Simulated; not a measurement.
# Rh2Bi4, RPBE with spin-orbit coupling: a self-consistent calculation at fixed positions

Program: an electronic-structure code (development build), plane waves with its own PAW datasets. The cell is a known structure type with other elements put in, at an estimated volume. It was generated, and needn't be a real material.

## Input

Lengths are in Å, energies in eV and positions fractional. Keys for the starting density, mixing and convergence are left out.

```yaml
crystal:
  lattice:
    - [-3.348852, 3.348852, 2.947051]
    - [3.348852, -3.348852, 2.947051]
    - [3.348852, 3.348852, -2.947051]
  atoms:
    - { symbol: Rh, position: [0.25, 0.25, 0.0] }
    - { symbol: Rh, position: [0.75, 0.75, 0.0] }
    - { symbol: Bi, position: [0.658, 0.158, 0.816] }
    - { symbol: Bi, position: [0.158, 0.342, 0.5] }
    - { symbol: Bi, position: [0.342, 0.842, 0.184] }
    - { symbol: Bi, position: [0.842, 0.658, 0.5] }
kpoints:
  mp_grid: { grid: [4, 4, 4], shift: [0.0, 0.0, 0.0] }
magnetization:
  noncollinear: true
  spin_orbit: true
scf:
  occupations: { method: gaussian, width: 0.1211 }
hamiltonian:
  pseudopotentials: { kind: paw_fr }
  xc: rpbe
basis:
  ecutwfc: 420
```

## Result

- Free energy: -62639.5432 eV per cell, -10439.9239 eV per atom (its zero depends on the PAW datasets)
- Energy extrapolated to zero smearing: -62639.5280 eV per cell
- Valence electrons: 94
- k-points at the start of the run: 64 (the crystal's symmetry wasn't imposed)
- Spin: spinor wavefunctions, with every site's spin moment under 0.01 μB

Electrons near each atom are the smooth valence density's integral over a sphere (radii in Å: Rh 1.40, Bi 1.40). The spheres may overlap, only waves up to 11 Å⁻¹ are summed, and the values aren't ionic charges.

| Atom | Electrons |
|---|---|
| Rh 1 | 16.24 |
| Rh 2 | 16.24 |
| Bi 3 | 12.92 |
| Bi 4 | 12.92 |
| Bi 5 | 12.92 |
| Bi 6 | 12.92 |

Long-wave Fourier components of the smooth valence density, as its integral over the cell times exp(-iG·r), in electrons:

| h k l | d, Å | Re | Im |
|---|---|---|---|
| 0 0 1 | 4.736 | 14.6 | 0.00 |
| 1 -1 0 | 4.736 | 14.6 | 0.00 |
| 1 -1 1 | 3.349 | 9.22 | 0.00 |
| 1 -1 -1 | 3.349 | 9.22 | 0.00 |
| 1 1 -1 | 2.947 | 9.76 | 0.00 |
| 0 1 1 | 2.670 | 21.2 | 0.00 |
| 0 1 -2 | 2.670 | -21.2 | 0.00 |
| 1 0 1 | 2.670 | -21.2 | 0.00 |
| 1 0 -2 | 2.670 | 21.2 | 0.00 |
| 1 -2 0 | 2.670 | -21.2 | 0.00 |
| 1 -2 1 | 2.670 | 21.2 | 0.00 |
| 2 -1 0 | 2.670 | 21.2 | 0.00 |
| 2 -1 -1 | 2.670 | -21.2 | 0.00 |
| 0 2 -1 | 2.502 | -25.6 | 0.00 |

This state isn't known to be the ground state.
